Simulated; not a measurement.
# YSe2Tl, a composed functional: a self-consistent calculation at fixed positions

Program: an electronic-structure code (development build), plane waves with its own PAW datasets. The cell is a crystal's, with a point defect. It was generated, and needn't be a real material.

## Input

Lengths are in Å, energies in eV and positions fractional. Keys for the starting density, mixing and convergence are left out.

```yaml
crystal:
  lattice:
    - [2.088275, 3.639818, 0.009691]
    - [-2.088342, 3.639857, 0.003169]
    - [0.012337, -2.412538, 7.94711]
  atoms:
    - { symbol: "Y", position: [0.996957, 0.996702, 0.001641] }
    - { symbol: Se, position: [0.271435, 0.2751, 0.809762] }
    - { symbol: Se, position: [0.73641, 0.727062, 0.193085] }
    - { symbol: Tl, position: [0.493096, 0.505357, 0.501012] }
kpoints:
  mp_grid: { grid: [5, 5, 3], shift: [0.5, 0.0, 0.5] }
magnetization:
  spin_polarized: false
scf:
  occupations: { method: fermi_dirac }
  lower_state_search: "off"
hamiltonian:
  pseudopotentials: { kind: paw }
  xc: { exchange: b88, correlation: lyp }
basis:
  ecutwfc: 420
```

## Result

- Free energy: -26299.5013 eV per cell, -6574.8753 eV per atom (its zero depends on the PAW datasets)
- Energy extrapolated to zero smearing: -26299.5013 eV per cell
- Valence electrons: 56
- k-points at the start of the run: 38
- Spin: not polarised

Electrons near each atom are the smooth valence density's integral over a sphere (radii in Å: Y 1.40, Se 1.40, Tl 1.40). The spheres may overlap, only waves up to 11 Å⁻¹ are summed, and the values aren't ionic charges.

| Atom | Electrons |
|---|---|
| Y 1 | 8.82 |
| Se 2 | 15.12 |
| Se 3 | 15.12 |
| Tl 4 | 11.09 |

Long-wave Fourier components of the smooth valence density, as the integral over the cell of the density times exp(-iG·r), in electrons:

| h k l | d, Å | Re | Im |
|---|---|---|---|
| 0 0 1 | 7.951 | 8.76 | -0.12 |
| 0 0 2 | 3.976 | -3.43 | 0.09 |
| 1 1 -1 | 3.596 | -4.52 | 0.24 |
| 1 0 0 | 3.584 | -4.61 | -0.16 |
| 0 1 0 | 3.581 | -5.60 | 0.43 |
| 1 1 0 | 3.485 | -9.13 | 1.05 |
| 0 1 -1 | 3.467 | -9.39 | -0.08 |
| 1 0 -1 | 3.462 | -9.16 | 0.94 |
| 1 0 1 | 3.102 | 32.5 | -0.36 |
| 1 1 -2 | 3.102 | 32.5 | 0.21 |
| 0 1 1 | 3.095 | 32.0 | -0.54 |
| 1 1 1 | 2.899 | -14.2 | 0.65 |
| 0 1 -2 | 2.886 | -13.4 | 0.22 |
| 1 0 -2 | 2.879 | -14.1 | -0.08 |

This state isn't known to be the ground state.
